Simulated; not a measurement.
# Sb, r2SCAN0: a self-consistent calculation at fixed positions

Program: an electronic-structure code (development build), plane waves with its own PAW datasets. The cell is a known structure type with other elements put in, at an estimated volume. It was generated, and needn't be a real material.

## Input

Lengths are in Å, energies in eV and positions fractional. Keys for the starting density, mixing and convergence are left out.

```yaml
crystal:
  lattice:
    - [0.0, 2.428121, 2.428121]
    - [2.428121, 0.0, 2.428121]
    - [2.428121, 2.428121, 0.0]
  atoms:
    - { symbol: Sb, position: [0.0, 0.0, 0.0] }
kpoints:
  mp_grid: { grid: [4, 4, 4], shift: [0, 0, 0] }
magnetization:
  spin_polarized: false
scf:
  occupations: { method: fermi_dirac }
hamiltonian:
  pseudopotentials: { kind: paw }
  xc: r2scan0
basis:
  ecutwfc: 500
```

## Result

The hybrid ran on the mesh above. Its free energy and density were then corrected to a 6×6×6 mesh, by adding the change that an r2SCAN run showed between the two meshes.

- Free energy: -6498.4751 eV per cell, -6498.4751 eV per atom (its zero depends on the PAW datasets)
- Valence electrons: 15
- k-points at the start of the run: 8
- Spin: not polarised

Electrons near each atom are the smooth valence density's integral over a sphere (radii in Å: Sb 1.40). The spheres may overlap, only waves up to 11 Å⁻¹ are summed, and the values aren't ionic charges.

| Atom | Electrons |
|---|---|
| Sb 1 | 12.86 |

Long-wave Fourier components of the smooth valence density, as its integral over the cell times exp(-iG·r), in electrons:

| h k l | d, Å | Re | Im |
|---|---|---|---|
| 0 0 1 | 2.804 | 8.29 | 0.00 |
| 0 1 0 | 2.804 | 8.29 | 0.00 |
| 1 0 0 | 2.804 | 8.29 | 0.00 |
| 1 1 1 | 2.804 | 8.29 | 0.00 |
| 0 1 1 | 2.428 | 7.23 | 0.00 |
| 1 0 1 | 2.428 | 7.23 | 0.00 |
| 1 1 0 | 2.428 | 7.23 | 0.00 |
| 0 1 -1 | 1.717 | 4.85 | 0.00 |
| 1 0 -1 | 1.717 | 4.85 | 0.00 |
| 1 1 2 | 1.717 | 4.85 | 0.00 |
| 1 2 1 | 1.717 | 4.85 | 0.00 |
| 1 -1 0 | 1.717 | 4.85 | 0.00 |
| 2 1 1 | 1.717 | 4.85 | 0.00 |
| 0 1 2 | 1.464 | 3.80 | 0.00 |

This state isn't known to be the ground state.
